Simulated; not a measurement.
# OCH2, r2SCAN: a self-consistent calculation at fixed positions

Program: an electronic-structure code (development build), plane waves with its own PAW datasets. The system is an isolated atom, molecule or cluster in a periodic box.

## Input

Lengths are in Å, energies in eV and positions fractional. Keys for the starting density, mixing and convergence are left out.

```yaml
crystal:
  lattice:
    - [12.132853, 0.0, 0.0]
    - [0.0, 12.272213, 0.0]
    - [0.0, 0.0, 11.733296]
  atoms:
    - { symbol: O, position: [0.565361824, 0.429702534, 0.541954497] }
    - { symbol: C, position: [0.516298226, 0.516355582, 0.507421203] }
    - { symbol: H, position: [0.434638176, 0.541735595, 0.550560978] }
    - { symbol: H, position: [0.557884132, 0.570297466, 0.449439022] }
kpoints:
  mp_grid: { grid: [1, 1, 1], shift: [0.0, 0.0, 0.0] }
magnetization:
  spin_polarized: false
scf:
  occupations: { method: fixed }
  lower_state_search: "off"
hamiltonian:
  pseudopotentials: { kind: paw }
  xc: r2scan
basis:
  ecutwfc: 500
```

## Result

- Free energy: -850.3330 eV per cell, -212.5833 eV per atom (its zero depends on the PAW datasets)
- Valence electrons: 12
- k-points at the start of the run: 1
- Spin: not polarised

Electrons near each atom are the smooth valence density's integral over a sphere (radii in Å: O 0.95, C 1.06, H 0.66). The spheres may overlap, only waves up to 11 Å⁻¹ are summed, and the values aren't ionic charges.

| Atom | Electrons |
|---|---|
| O 1 | 5.80 |
| C 2 | 4.68 |
| H 3 | 0.81 |
| H 4 | 0.90 |

Long-wave Fourier components of the smooth valence density, as its integral over the cell times exp(-iG·r), in electrons:

| h k l | d, Å | Re | Im |
|---|---|---|---|
| 0 1 0 | 12.272 | -10.9 | -1.66 |
| 1 0 0 | 12.133 | -11.0 | 2.80 |
| 0 0 1 | 11.733 | -11.3 | 1.79 |
| 1 1 0 | 8.628 | 11.0 | -1.03 |
| 1 -1 0 | 8.628 | 9.08 | -3.93 |
| 0 1 1 | 8.481 | 11.1 | -0.04 |
| 0 1 -1 | 8.481 | 9.64 | 3.16 |
| 1 0 1 | 8.434 | 9.97 | -4.26 |
| 1 0 -1 | 8.434 | 10.8 | -1.04 |
| 1 1 1 | 6.951 | -10.7 | 2.76 |
| 1 1 -1 | 6.951 | -10.2 | -0.78 |
| 1 -1 1 | 6.951 | -7.58 | 4.83 |
| 1 -1 -1 | 6.951 | -9.62 | 2.59 |
| 0 2 0 | 6.136 | 8.16 | 2.73 |

This state isn't known to be the ground state.
